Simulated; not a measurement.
# N8, a composed functional: a self-consistent calculation at fixed positions

Program: an electronic-structure code (development build), plane waves with its own PAW datasets. The cell is strained, with displaced atoms. It was generated, and needn't be a real material.

## Input

Lengths are in Å, energies in eV and positions fractional. Keys for the starting density, mixing and convergence are left out.

```yaml
crystal:
  lattice:
    - [5.77186828, -0.00358591, 0.00632114]
    - [-0.00358591, 5.75715183, 0.00539931]
    - [0.00632114, 0.00539931, 5.77212655]
  atoms:
    - { symbol: "N", position: [0.05828974, 0.05602779, 0.05235523] }
    - { symbol: "N", position: [0.44919964, 0.95333967, 0.54681628] }
    - { symbol: "N", position: [0.54721604, 0.45203644, 0.94078] }
    - { symbol: "N", position: [0.93995308, 0.54996975, 0.44800841] }
    - { symbol: "N", position: [0.93549195, 0.9447233, 0.94639871] }
    - { symbol: "N", position: [0.5597577, 0.05535128, 0.44802313] }
    - { symbol: "N", position: [0.44439077, 0.55258358, 0.05219394] }
    - { symbol: "N", position: [0.05430344, 0.44315873, 0.55570299] }
kpoints:
  mp_grid: { grid: [3, 3, 3], shift: [0.0, 0.5, 0.0] }
magnetization:
  spin_polarized: false
scf:
  occupations: { method: fermi_dirac, width: 0.0302 }
  lower_state_search: "off"
hamiltonian:
  pseudopotentials: { kind: paw }
  xc: { exchange: rpw86, correlation: lda }
basis:
  ecutwfc: 420
```

## Result

- Free energy: -3162.4363 eV per cell, -395.3045 eV per atom (its zero depends on the PAW datasets)
- Energy extrapolated to zero smearing: -3162.4363 eV per cell
- Valence electrons: 40
- k-points at the start of the run: 14
- Spin: not polarised

Electrons near each atom are the smooth valence density's integral over a sphere (radii in Å: N 1.02). The spheres may overlap, only waves up to 11 Å⁻¹ are summed, and the values aren't ionic charges.

| Atom | Electrons |
|---|---|
| N 1 | 5.39 |
| N 2 | 5.78 |
| N 3 | 5.73 |
| N 4 | 5.54 |
| N 5 | 5.39 |
| N 6 | 5.78 |
| N 7 | 5.73 |
| N 8 | 5.54 |

Long-wave Fourier components of the smooth valence density, as its integral over the cell times exp(-iG·r), in electrons:

| h k l | d, Å | Re | Im |
|---|---|---|---|
| 0 0 1 | 5.772 | -0.12 | 0.17 |
| 1 0 0 | 5.772 | -0.26 | 0.32 |
| 0 1 0 | 5.757 | -0.06 | -0.30 |
| 1 0 1 | 4.086 | -0.10 | -0.38 |
| 0 1 1 | 4.080 | -0.12 | 0.13 |
| 1 -1 0 | 4.079 | 0.23 | 0.45 |
| 1 0 -1 | 4.077 | 0.05 | -0.41 |
| 1 1 0 | 4.074 | -0.32 | 0.21 |
| 0 1 -1 | 4.072 | -0.25 | 0.71 |
| 1 1 1 | 3.333 | 22.9 | 0.22 |
| 1 -1 1 | 3.331 | 23.4 | 0.65 |
| 1 -1 -1 | 3.331 | 23.6 | 0.13 |
| 1 1 -1 | 3.324 | 23.3 | 0.09 |
| 0 0 2 | 2.886 | 19.5 | 0.30 |

This state isn't known to be the ground state.
